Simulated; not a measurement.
# Lu2Cl2O4H4, r2SCAN: a self-consistent calculation at fixed positions

Program: an electronic-structure code (development build), plane waves with its own PAW datasets. The cell is a slab in vacuum. It was generated, and needn't be a real material.

## Input

Lengths are in Å, energies in eV and positions fractional. Keys for the starting density, mixing and convergence are left out.

```yaml
crystal:
  lattice:
    - [3.569969, 0.0, 0.0]
    - [0.033852, 5.834539, 0.0]
    - [0.0, 0.0, 17.357758]
  atoms:
    - { symbol: Lu, position: [0.647271, 0.159649, 0.163719] }
    - { symbol: Lu, position: [0.19744, 0.653236, 0.086319] }
    - { symbol: Cl, position: [0.093888, 0.027899, 0.275439] }
    - { symbol: Cl, position: [0.57546, 0.524756, 0.328545] }
    - { symbol: O, position: [0.190474, 0.042808, 0.093484] }
    - { symbol: O, position: [0.656255, 0.77525, 0.16288] }
    - { symbol: H, position: [0.232233, 0.099994, 0.045089] }
    - { symbol: H, position: [0.626853, 0.716385, 0.210568] }
    - { symbol: O, position: [0.14986, 0.416248, 0.182481] }
    - { symbol: O, position: [0.708695, 0.405031, 0.070765] }
    - { symbol: H, position: [0.123983, 0.475881, 0.230312] }
    - { symbol: H, position: [0.738214, 0.337735, 0.02182] }
kpoints:
  mp_grid: { grid: [5, 3, 1], shift: [0.5, 0.5, 0.0] }
magnetization:
  spin_polarized: false
scf:
  occupations: { method: fermi_dirac }
  lower_state_search: "off"
hamiltonian:
  pseudopotentials: { kind: paw }
  xc: r2scan
basis:
  ecutwfc: 500
```

## Result

- Free energy: -34003.4690 eV per cell, -2833.6224 eV per atom (its zero depends on the PAW datasets)
- Energy extrapolated to zero smearing: -34003.4053 eV per cell
- Valence electrons: 92
- k-points at the start of the run: 8
- Spin: not polarised

Electrons near each atom are the smooth valence density's integral over a sphere (radii in Å: Lu 1.40, Cl 1.28, O 0.95, H 0.66). The spheres may overlap, only waves up to 11 Å⁻¹ are summed, and the values aren't ionic charges.

| Atom | Electrons |
|---|---|
| Lu 1 | 23.06 |
| Lu 2 | 22.97 |
| Cl 3 | 6.23 |
| Cl 4 | 6.05 |
| O 5 | 6.01 |
| O 6 | 6.01 |
| H 7 | 1.21 |
| H 8 | 1.23 |
| O 9 | 6.01 |
| O 10 | 5.98 |
| H 11 | 1.22 |
| H 12 | 1.13 |

Long-wave Fourier components of the smooth valence density, as its integral over the cell times exp(-iG·r), in electrons:

| h k l | d, Å | Re | Im |
|---|---|---|---|
| 0 0 1 | 17.358 | 47.3 | -65.4 |
| 0 0 2 | 8.679 | -10.6 | -54.8 |
| 0 1 0 | 5.835 | -4.64 | -3.01 |
| 0 0 3 | 5.786 | -25.1 | -26.8 |
| 0 1 1 | 5.530 | -10.3 | 1.52 |
| 0 1 -1 | 5.530 | 2.43 | 3.07 |
| 0 1 2 | 4.842 | -12.1 | 11.4 |
| 0 1 -2 | 4.842 | -8.21 | 12.9 |
| 0 0 4 | 4.339 | -27.7 | -7.09 |
| 0 1 3 | 4.108 | 1.27 | 23.5 |
| 0 1 -3 | 4.108 | -22.7 | 0.41 |
| 1 0 0 | 3.570 | -4.71 | -2.89 |
| 1 0 1 | 3.497 | 3.00 | -1.39 |
| 1 0 -1 | 3.497 | -1.58 | -12.4 |

This state isn't known to be the ground state.
